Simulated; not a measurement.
# HgCe2Cs2Se6, a composed functional: a self-consistent calculation at fixed positions

Program: an electronic-structure code (development build), plane waves with its own PAW datasets. The cell is a crystal's, with a point defect. It was generated, and needn't be a real material.

## Input

Lengths are in Å, energies in eV and positions fractional. Keys for the starting density, mixing and convergence are left out.

```yaml
crystal:
  lattice:
    - [4.406078, -0.062976, 0.011212]
    - [2.31659, -7.927212, 0.052556]
    - [-0.029023, 0.0674, -10.973731]
  atoms:
    - { symbol: Hg, position: [0.537067, 0.907017, 0.243841] }
    - { symbol: Ce, position: [0.997152, 0.00778, 0.999919] }
    - { symbol: Ce, position: [0.000203, 0.992938, 0.499779] }
    - { symbol: Cs, position: [0.754837, 0.512698, 0.753248] }
    - { symbol: Cs, position: [0.265727, 0.476099, 0.251453] }
    - { symbol: Se, position: [0.36902, 0.254801, 0.946423] }
    - { symbol: Se, position: [0.626425, 0.741221, 0.449453] }
    - { symbol: Se, position: [0.626411, 0.744515, 0.057992] }
    - { symbol: Se, position: [0.381397, 0.256239, 0.549352] }
    - { symbol: Se, position: [0.067687, 0.879746, 0.748264] }
    - { symbol: Se, position: [0.926914, 0.132243, 0.251591] }
kpoints:
  mp_grid: { grid: [4, 3, 2], shift: [0.0, 0.0, 0.5] }
magnetization:
  spin_polarized: false
scf:
  occupations: { method: fermi_dirac }
  lower_state_search: "off"
hamiltonian:
  pseudopotentials: { kind: paw }
  xc:
    exchange: { pbe: { weight: 1.0, kappa: 1.216, mu: 0.1389 } }
    correlation: pbe
total_charge: -1
basis:
  ecutwfc: 420
```

## Result

- Free energy: -70431.9025 eV per cell, -6402.9002 eV per atom (its zero depends on the PAW datasets)
- Energy extrapolated to zero smearing: -70431.7024 eV per cell
- Valence electrons: 159
- k-points at the start of the run: 12
- Spin: not polarised

Electrons near each atom are the smooth valence density's integral over a sphere (radii in Å: Hg 1.40, Ce 1.40, Cs 1.40, Se 1.40). The spheres may overlap, only waves up to 11 Å⁻¹ are summed, and the values aren't ionic charges.

| Atom | Electrons |
|---|---|
| Hg 1 | 18.72 |
| Ce 2 | 9.26 |
| Ce 3 | 9.26 |
| Cs 4 | 6.72 |
| Cs 5 | 6.72 |
| Se 6 | 14.98 |
| Se 7 | 15.04 |
| Se 8 | 15.14 |
| Se 9 | 14.95 |
| Se 10 | 15.01 |
| Se 11 | 15.06 |

Long-wave Fourier components of the smooth valence density, as its integral over the cell times exp(-iG·r), in electrons:

| h k l | d, Å | Re | Im |
|---|---|---|---|
| 0 0 1 | 10.973 | 0.12 | -19.5 |
| 0 1 0 | 7.893 | 39.7 | 8.65 |
| 0 1 -1 | 6.444 | -5.77 | 13.3 |
| 0 1 1 | 6.371 | 7.17 | -14.4 |
| 0 0 2 | 5.487 | 4.06 | -1.39 |
| 0 1 -2 | 4.530 | -10.9 | -7.16 |
| 0 1 2 | 4.480 | -5.80 | -9.97 |
| 1 1 0 | 4.274 | -12.5 | -5.58 |
| 1 0 0 | 4.212 | -14.7 | 4.13 |
| 1 1 -1 | 3.994 | 15.3 | -15.6 |
| 1 1 1 | 3.972 | -18.3 | 12.9 |
| 0 2 0 | 3.946 | -23.2 | 13.9 |
| 1 0 -1 | 3.934 | -16.8 | -15.9 |
| 1 0 1 | 3.930 | 16.9 | 15.2 |

This state isn't known to be the ground state.
